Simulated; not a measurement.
# Ga3Er3Mn3, PBE: a self-consistent calculation at fixed positions

Program: an electronic-structure code (development build), plane waves with its own PAW datasets. The cell is disordered. It was generated, and needn't be a real material.

## Input

Lengths are in Å, energies in eV and positions fractional. Keys for the starting density, mixing and convergence are left out.

```yaml
crystal:
  lattice:
    - [6.493852, -0.664046, -0.76324]
    - [-0.487394, 5.359731, -0.647992]
    - [0.111798, -1.99498, 5.992332]
  atoms:
    - { symbol: Ga, position: [0.163857, 0.588064, 0.223319] }
    - { symbol: Ga, position: [0.041227, 0.632872, 0.614641] }
    - { symbol: Ga, position: [0.920008, 0.12783, 0.039956] }
    - { symbol: Er, position: [0.32545, 0.010893, 0.081435] }
    - { symbol: Er, position: [0.261535, 0.145592, 0.627216] }
    - { symbol: Er, position: [0.723126, 0.552068, 0.88186] }
    - { symbol: Mn, position: [0.800874, 0.017564, 0.508071] }
    - { symbol: Mn, position: [0.711964, 0.458413, 0.308939] }
    - { symbol: Mn, position: [0.426275, 0.652926, 0.570992] }
kpoints:
  mp_grid: { grid: [3, 4, 3], shift: [0.5, 0.0, 0.0] }
magnetization:
  spin_polarized: false
scf:
  occupations: { method: fermi_dirac }
  lower_state_search: "off"
hamiltonian:
  pseudopotentials: { kind: paw }
  xc: pbe
basis:
  ecutwfc: 420
```

## Result

- Free energy: -59299.3751 eV per cell, -6588.8195 eV per atom (its zero depends on the PAW datasets)
- Energy extrapolated to zero smearing: -59298.4133 eV per cell
- Valence electrons: 150
- k-points at the start of the run: 19
- Spin: not polarised

Electrons near each atom are the smooth valence density's integral over a sphere (radii in Å: Ga 1.40, Er 1.40, Mn 1.40). The spheres may overlap, only waves up to 11 Å⁻¹ are summed, and the values aren't ionic charges.

| Atom | Electrons |
|---|---|
| Ga 1 | 12.13 |
| Ga 2 | 12.16 |
| Ga 3 | 12.05 |
| Er 4 | 20.02 |
| Er 5 | 20.07 |
| Er 6 | 20.01 |
| Mn 7 | 14.01 |
| Mn 8 | 14.30 |
| Mn 9 | 14.34 |

Long-wave Fourier components of the smooth valence density, as its integral over the cell times exp(-iG·r), in electrons:

| h k l | d, Å | Re | Im |
|---|---|---|---|
| 1 0 0 | 6.396 | 2.97 | -4.99 |
| 0 0 1 | 5.644 | -8.50 | 4.61 |
| 0 1 -1 | 4.871 | 8.75 | -5.45 |
| 0 1 0 | 4.778 | -4.16 | 2.11 |
| 1 0 -1 | 4.593 | 0.93 | 7.70 |
| 1 -1 0 | 4.316 | 2.89 | -21.8 |
| 1 -1 1 | 4.067 | -0.58 | 1.52 |
| 1 0 1 | 3.945 | 1.55 | 3.81 |
| 1 1 -1 | 3.708 | -9.19 | -14.1 |
| 1 1 0 | 3.475 | 1.26 | -27.4 |
| 2 0 0 | 3.198 | -41.1 | 14.5 |
| 0 1 -2 | 3.112 | 36.6 | 30.3 |
| 0 1 1 | 3.040 | 1.64 | -6.33 |
| 1 -1 -1 | 3.019 | -8.22 | -35.7 |

This state isn't known to be the ground state.
